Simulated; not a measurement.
# F8Be6Sr2, r2SCAN: a self-consistent calculation at fixed positions

Program: an electronic-structure code (development build), plane waves with its own PAW datasets. The cell is a known structure type with other elements put in, at an estimated volume, with no exact symmetry. It was generated, and needn't be a real material.

## Input

Lengths are in Å, energies in eV and positions fractional. Keys for the starting density, mixing and convergence are left out.

```yaml
crystal:
  lattice:
    - [4.92504914, 0.07969101, -0.02887411]
    - [-2.3935104, 4.14562659, -0.01372577]
    - [-0.05610056, -0.06318297, 9.26887561]
  atoms:
    - { symbol: F, position: [0.660559, 0.324749, 0.249842] }
    - { symbol: F, position: [0.345075, 0.66501, 0.75942] }
    - { symbol: Be, position: [0.014373, 0.99116, 0.001909] }
    - { symbol: Be, position: [0.001066, 0.999501, 0.486538] }
    - { symbol: F, position: [0.66983, 0.007542, 0.005736] }
    - { symbol: F, position: [0.342626, 0.31114, 0.497977] }
    - { symbol: F, position: [0.973307, 0.666059, 0.999423] }
    - { symbol: F, position: [0.664152, 0.033484, 0.501941] }
    - { symbol: F, position: [0.316336, 0.341028, 0.986079] }
    - { symbol: F, position: [0.003592, 0.657449, 0.50004] }
    - { symbol: Sr, position: [0.318498, 0.631925, 0.253742] }
    - { symbol: Sr, position: [0.672701, 0.331898, 0.744381] }
    - { symbol: Be, position: [0.305241, 0.646817, 0.574466] }
    - { symbol: Be, position: [0.321496, 0.644312, 0.920965] }
    - { symbol: Be, position: [0.675192, 0.331182, 0.072832] }
    - { symbol: Be, position: [0.681971, 0.307911, 0.434242] }
kpoints:
  mp_grid: { grid: [4, 4, 2], shift: [0.0, 0.5, 0.0] }
magnetization:
  spin_polarized: false
scf:
  occupations: { method: fermi_dirac }
  lower_state_search: "off"
hamiltonian:
  pseudopotentials: { kind: paw }
  xc: r2scan
basis:
  ecutwfc: 500
```

## Result

- Free energy: -14147.0838 eV per cell, -884.1927 eV per atom (its zero depends on the PAW datasets)
- Energy extrapolated to zero smearing: -14147.0150 eV per cell
- Valence electrons: 88
- k-points at the start of the run: 16
- Spin: not polarised

Electrons near each atom are the smooth valence density's integral over a sphere (radii in Å: F 0.96, Be 1.31, Sr 1.40). The spheres may overlap, only waves up to 11 Å⁻¹ are summed, and the values aren't ionic charges.

| Atom | Electrons |
|---|---|
| F 1 | 6.80 |
| F 2 | 6.83 |
| Be 3 | 4.15 |
| Be 4 | 3.26 |
| F 5 | 6.80 |
| F 6 | 6.82 |
| F 7 | 6.86 |
| F 8 | 6.88 |
| F 9 | 6.85 |
| F 10 | 6.84 |
| Sr 11 | 8.11 |
| Sr 12 | 8.12 |
| Be 13 | 2.83 |
| Be 14 | 4.05 |
| Be 15 | 3.30 |
| Be 16 | 4.43 |

Long-wave Fourier components of the smooth valence density, as its integral over the cell times exp(-iG·r), in electrons:

| h k l | d, Å | Re | Im |
|---|---|---|---|
| 0 0 1 | 9.268 | -0.22 | 0.31 |
| 0 0 2 | 4.634 | 15.4 | 1.38 |
| 1 0 0 | 4.305 | -11.3 | 0.55 |
| 1 -1 0 | 4.184 | -12.1 | -0.39 |
| 0 1 0 | 4.184 | -12.6 | -3.17 |
| 1 0 -1 | 3.930 | -0.27 | 0.89 |
| 1 0 1 | 3.879 | 1.88 | -0.39 |
| 0 1 -1 | 3.832 | 1.19 | 2.08 |
| 1 -1 -1 | 3.818 | 3.44 | 2.12 |
| 1 -1 1 | 3.809 | 1.14 | 2.26 |
| 0 1 1 | 3.794 | -2.29 | 2.23 |
| 1 0 -2 | 3.181 | 8.33 | 1.13 |
| 1 0 2 | 3.127 | 13.2 | 0.36 |
| 0 1 -2 | 3.126 | 11.4 | 0.32 |

This state isn't known to be the ground state.
